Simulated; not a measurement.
# RbZn4As3, PBEsol: a self-consistent calculation at fixed positions

Program: an electronic-structure code (development build), plane waves with its own PAW datasets. The cell is strained, with displaced atoms. It was generated, and needn't be a real material.

## Input

Lengths are in Å, energies in eV and positions fractional. Keys for the starting density, mixing and convergence are left out.

```yaml
crystal:
  lattice:
    - [4.164804, -0.00056, 0.000631]
    - [-0.00056, 4.16473, 0.000334]
    - [0.001567, 0.000829, 10.338345]
  atoms:
    - { symbol: Rb, position: [0.983276, 0.977908, 0.493808] }
    - { symbol: Zn, position: [0.016629, 0.529552, 0.146265] }
    - { symbol: Zn, position: [0.48052, 0.021612, 0.176982] }
    - { symbol: Zn, position: [0.001653, 0.577171, 0.834354] }
    - { symbol: Zn, position: [0.458715, 0.029075, 0.840775] }
    - { symbol: As, position: [0.535686, 0.501109, 0.282736] }
    - { symbol: As, position: [0.509227, 0.521, 0.718899] }
    - { symbol: As, position: [0.993044, 0.956869, 0.990145] }
kpoints:
  mp_grid: { grid: [4, 4, 2], shift: [0.0, 0.0, 0.0] }
magnetization:
  spin_polarized: false
scf:
  occupations: { method: fermi_dirac, width: 0.0187 }
  lower_state_search: "off"
hamiltonian:
  pseudopotentials: { kind: paw }
  xc: pbesol
basis:
  ecutwfc: 420
```

## Result

- Free energy: -30780.9359 eV per cell, -3847.6170 eV per atom (its zero depends on the PAW datasets)
- Energy extrapolated to zero smearing: -30780.9359 eV per cell
- Valence electrons: 102
- k-points at the start of the run: 20
- Spin: not polarised

Electrons near each atom are the smooth valence density's integral over a sphere (radii in Å: Rb 1.40, Zn 1.40, As 1.40). The spheres may overlap, only waves up to 11 Å⁻¹ are summed, and the values aren't ionic charges.

| Atom | Electrons |
|---|---|
| Rb 1 | 7.45 |
| Zn 2 | 11.34 |
| Zn 3 | 11.33 |
| Zn 4 | 11.54 |
| Zn 5 | 11.38 |
| As 6 | 14.27 |
| As 7 | 14.26 |
| As 8 | 14.28 |

Long-wave Fourier components of the smooth valence density, as its integral over the cell times exp(-iG·r), in electrons:

| h k l | d, Å | Re | Im |
|---|---|---|---|
| 0 0 1 | 10.338 | 24.6 | 0.77 |
| 0 0 2 | 5.169 | -22.9 | 2.59 |
| 1 0 0 | 4.165 | -5.82 | -0.29 |
| 0 1 0 | 4.165 | -5.81 | 8.96 |
| 1 0 1 | 3.864 | 14.4 | -1.61 |
| 0 1 1 | 3.863 | 6.09 | 4.05 |
| 0 1 -1 | 3.863 | 13.5 | 3.71 |
| 1 0 -1 | 3.863 | 10.1 | -4.79 |
| 0 0 3 | 3.446 | -16.7 | 1.08 |
| 1 0 2 | 3.244 | 36.1 | 0.08 |
| 0 1 2 | 3.243 | 29.9 | 4.94 |
| 0 1 -2 | 3.243 | 32.7 | -2.82 |
| 1 0 -2 | 3.243 | 36.9 | 0.08 |
| 1 -1 0 | 2.945 | 2.25 | -14.0 |

This state isn't known to be the ground state.
